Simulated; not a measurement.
# F6BePt, PBE0: a self-consistent calculation at fixed positions

Program: an electronic-structure code (development build), plane waves with its own PAW datasets. The cell is a known structure type with other elements put in, then strained and with its atoms displaced. It was generated, and needn't be a real material.

## Input

Lengths are in Å, energies in eV and positions fractional. Keys for the starting density, mixing and convergence are left out.

```yaml
crystal:
  lattice:
    - [5.190869, -0.103887, -0.081631]
    - [-2.685403, 4.323128, 0.110636]
    - [-2.702502, 1.551797, 4.574107]
  atoms:
    - { symbol: F, position: [0.237806, 0.025238, 0.751162] }
    - { symbol: F, position: [0.939116, 0.448966, 0.712312] }
    - { symbol: F, position: [0.583229, 0.77942, 0.724801] }
    - { symbol: F, position: [0.773953, 0.940671, 0.255145] }
    - { symbol: F, position: [0.083203, 0.568017, 0.23725] }
    - { symbol: F, position: [0.45348, 0.286472, 0.231067] }
    - { symbol: Be, position: [0.489527, 0.465166, 0.49161] }
    - { symbol: Pt, position: [0.006798, 0.965035, 0.037892] }
kpoints:
  mp_grid: { grid: [3, 3, 2], shift: [0, 0, 0] }
magnetization:
  spin_polarized: false
scf:
  occupations: { method: fermi_dirac }
hamiltonian:
  pseudopotentials: { kind: paw }
  xc: pbe0
basis:
  ecutwfc: 420
```

## Result

The hybrid ran on the mesh above. Its free energy and density were then corrected to a 4×5×4 mesh, by adding the change that a PBE run showed between the two meshes.

- Free energy: -17459.3480 eV per cell, -2182.4185 eV per atom (its zero depends on the PAW datasets)
- Valence electrons: 62
- k-points at the start of the run: 10
- Spin: not polarised

Electrons near each atom are the smooth valence density's integral over a sphere (radii in Å: F 0.96, Be 1.31, Pt 1.40). The spheres may overlap, only waves up to 11 Å⁻¹ are summed, and the values aren't ionic charges.

| Atom | Electrons |
|---|---|
| F 1 | 6.62 |
| F 2 | 6.63 |
| F 3 | 6.64 |
| F 4 | 6.66 |
| F 5 | 6.73 |
| F 6 | 6.67 |
| Be 7 | 1.23 |
| Pt 8 | 16.68 |

Long-wave Fourier components of the smooth valence density, as its integral over the cell times exp(-iG·r), in electrons:

| h k l | d, Å | Re | Im |
|---|---|---|---|
| 0 0 1 | 4.506 | 11.2 | -3.31 |
| 1 -1 -1 | 4.339 | 12.4 | 0.81 |
| 1 0 0 | 4.132 | 13.7 | -0.10 |
| 0 1 0 | 4.032 | 12.1 | 4.57 |
| 1 -1 0 | 3.678 | 9.65 | -3.26 |
| 1 0 -1 | 3.678 | 9.54 | 0.28 |
| 0 1 1 | 3.662 | 8.88 | 1.55 |
| 1 -1 -2 | 2.765 | 11.2 | -0.09 |
| 1 0 1 | 2.657 | 10.1 | -3.73 |
| 0 1 -1 | 2.609 | 12.1 | 1.03 |
| 2 -1 -1 | 2.593 | -5.96 | 2.19 |
| 1 -2 -1 | 2.537 | -6.87 | -0.70 |
| 1 1 0 | 2.453 | -2.77 | 3.42 |
| 0 1 2 | 2.318 | 6.98 | -0.64 |

This state isn't known to be the ground state.
